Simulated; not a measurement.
# Sr4Pd2O6, PBEsol: a self-consistent calculation at fixed positions

Program: an electronic-structure code (development build), plane waves with its own PAW datasets. The cell is strained, with displaced atoms. It was generated, and needn't be a real material.

## Input

Lengths are in Å, energies in eV and positions fractional. Keys for the starting density, mixing and convergence are left out.

```yaml
crystal:
  lattice:
    - [-2.025408, 1.719969, 6.322969]
    - [3.931234, 0.014435, -0.040958]
    - [0.025772, 6.879182, 0.00816]
  atoms:
    - { symbol: Sr, position: [0.714039, 0.355986, 0.315904] }
    - { symbol: Sr, position: [0.717865, 0.356246, 0.82104] }
    - { symbol: Sr, position: [0.294799, 0.653614, 0.169983] }
    - { symbol: Sr, position: [0.29043, 0.655192, 0.679641] }
    - { symbol: Pd, position: [0.006568, 0.999648, 0.993314] }
    - { symbol: Pd, position: [0.004365, 0.987162, 0.500894] }
    - { symbol: O, position: [0.003348, 0.500771, 0.00225] }
    - { symbol: O, position: [0.004443, 0.516174, 0.494329] }
    - { symbol: O, position: [0.325575, 0.156778, 0.915991] }
    - { symbol: O, position: [0.319077, 0.158136, 0.411259] }
    - { symbol: O, position: [0.673701, 0.833191, 0.584926] }
    - { symbol: O, position: [0.670625, 0.842503, 0.087972] }
kpoints:
  mp_grid: { grid: [3, 5, 3], shift: [0.5, 0.0, 0.0] }
magnetization:
  spin_polarized: false
scf:
  occupations: { method: gaussian, width: 0.1441 }
  lower_state_search: "off"
hamiltonian:
  pseudopotentials: { kind: paw }
  xc: pbesol
basis:
  ecutwfc: 420
```

## Result

- Free energy: -31157.0395 eV per cell, -2596.4200 eV per atom (its zero depends on the PAW datasets)
- Energy extrapolated to zero smearing: -31157.0340 eV per cell
- Valence electrons: 112
- k-points at the start of the run: 23
- Spin: not polarised

Electrons near each atom are the smooth valence density's integral over a sphere (radii in Å: Sr 1.40, Pd 1.40, O 0.95). The spheres may overlap, only waves up to 11 Å⁻¹ are summed, and the values aren't ionic charges.

| Atom | Electrons |
|---|---|
| Sr 1 | 8.19 |
| Sr 2 | 8.19 |
| Sr 3 | 8.22 |
| Sr 4 | 8.20 |
| Pd 5 | 17.77 |
| Pd 6 | 17.88 |
| O 7 | 5.76 |
| O 8 | 5.77 |
| O 9 | 5.64 |
| O 10 | 5.63 |
| O 11 | 5.61 |
| O 12 | 5.61 |

Long-wave Fourier components of the smooth valence density, as the integral over the cell of the density times exp(-iG·r), in electrons:

| h k l | d, Å | Re | Im |
|---|---|---|---|
| 0 0 1 | 6.632 | 0.69 | 0.36 |
| 1 0 0 | 6.299 | 25.4 | -1.34 |
| 1 0 1 | 5.328 | -0.25 | 0.42 |
| 1 0 -1 | 4.061 | -0.55 | -1.07 |
| 1 -1 0 | 3.775 | 11.8 | -2.36 |
| 0 1 0 | 3.730 | 13.6 | 2.29 |
| 0 1 1 | 3.385 | -0.35 | -0.91 |
| 1 -1 1 | 3.380 | -0.64 | 1.94 |
| 1 0 2 | 3.320 | 32.3 | 0.04 |
| 0 0 2 | 3.316 | 30.0 | 0.53 |
| 2 0 1 | 3.193 | -0.19 | 0.51 |
| 1 -1 -1 | 3.189 | -0.66 | 0.79 |
| 2 0 0 | 3.150 | 4.67 | -1.53 |
| 0 1 -1 | 3.132 | 0.29 | -2.09 |

This state isn't known to be the ground state.
